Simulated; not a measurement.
# AuCuGa3, r2SCAN with spin-orbit coupling: a self-consistent calculation at fixed positions

Program: an electronic-structure code (development build), plane waves with its own PAW datasets. The cell is a known structure type with other elements put in, then strained and with its atoms displaced. It was generated, and needn't be a real material.

## Input

Lengths are in Å, energies in eV and positions fractional. Keys for the starting density, mixing and convergence are left out.

```yaml
crystal:
  lattice:
    - [-0.088517, 3.943037, 0.012515]
    - [4.183052, -0.088517, 0.094673]
    - [1.929308, 1.911666, -5.070193]
  atoms:
    - { symbol: Au, position: [0.214498, 0.147915, 0.682915] }
    - { symbol: Cu, position: [0.452189, 0.542075, 0.947765], spin: 1, spin_axis: [0.33543, 0.33236, -0.88149] }
    - { symbol: Ga, position: [0.87838, 0.421813, 0.215874] }
    - { symbol: Ga, position: [0.398793, 0.86718, 0.219937] }
    - { symbol: Ga, position: [0.780604, 0.743106, 0.478234] }
kpoints:
  mp_grid: { grid: [5, 5, 4], shift: [0.0, 0.0, 0.0] }
magnetization:
  noncollinear: true
  spin_orbit: true
scf:
  occupations: { method: fermi_dirac }
hamiltonian:
  pseudopotentials: { kind: paw_fr }
  xc: r2scan
basis:
  ecutwfc: 500
```

## Result

- Free energy: -31129.4271 eV per cell, -6225.8854 eV per atom (its zero depends on the PAW datasets)
- Energy extrapolated to zero smearing: -31129.3870 eV per cell
- Valence electrons: 77
- k-points at the start of the run: 100
- Spin: spinor wavefunctions, with every site's spin moment under 0.01 μB

Electrons near each atom are the smooth valence density's integral over a sphere (radii in Å: Au 1.40, Cu 1.40, Ga 1.40). The spheres may overlap, only waves up to 11 Å⁻¹ are summed, and the values aren't ionic charges.

| Atom | Electrons |
|---|---|
| Au 1 | 17.71 |
| Cu 2 | 18.75 |
| Ga 3 | 12.31 |
| Ga 4 | 12.24 |
| Ga 5 | 12.39 |

Long-wave Fourier components of the smooth valence density, as its integral over the cell times exp(-iG·r), in electrons:

| h k l | d, Å | Re | Im |
|---|---|---|---|
| 0 0 1 | 5.120 | 3.11 | -3.43 |
| 0 1 0 | 3.931 | -9.67 | 5.91 |
| 0 1 1 | 3.807 | -5.22 | 3.62 |
| 1 0 0 | 3.687 | -11.0 | -7.21 |
| 1 0 1 | 3.668 | -1.45 | -9.89 |
| 1 -1 0 | 2.931 | 14.0 | 0.31 |
| 1 1 1 | 2.805 | 15.1 | 1.92 |
| 0 1 -1 | 2.704 | -25.5 | -4.53 |
| 1 0 -1 | 2.590 | -26.9 | -5.91 |
| 0 1 2 | 2.586 | -23.1 | 2.45 |
| 1 -1 1 | 2.573 | -3.62 | 37.0 |
| 1 0 2 | 2.570 | -15.9 | 1.44 |
| 0 0 2 | 2.560 | -3.31 | -3.55 |
| 1 -1 -1 | 2.515 | -4.58 | -16.0 |

This state isn't known to be the ground state.
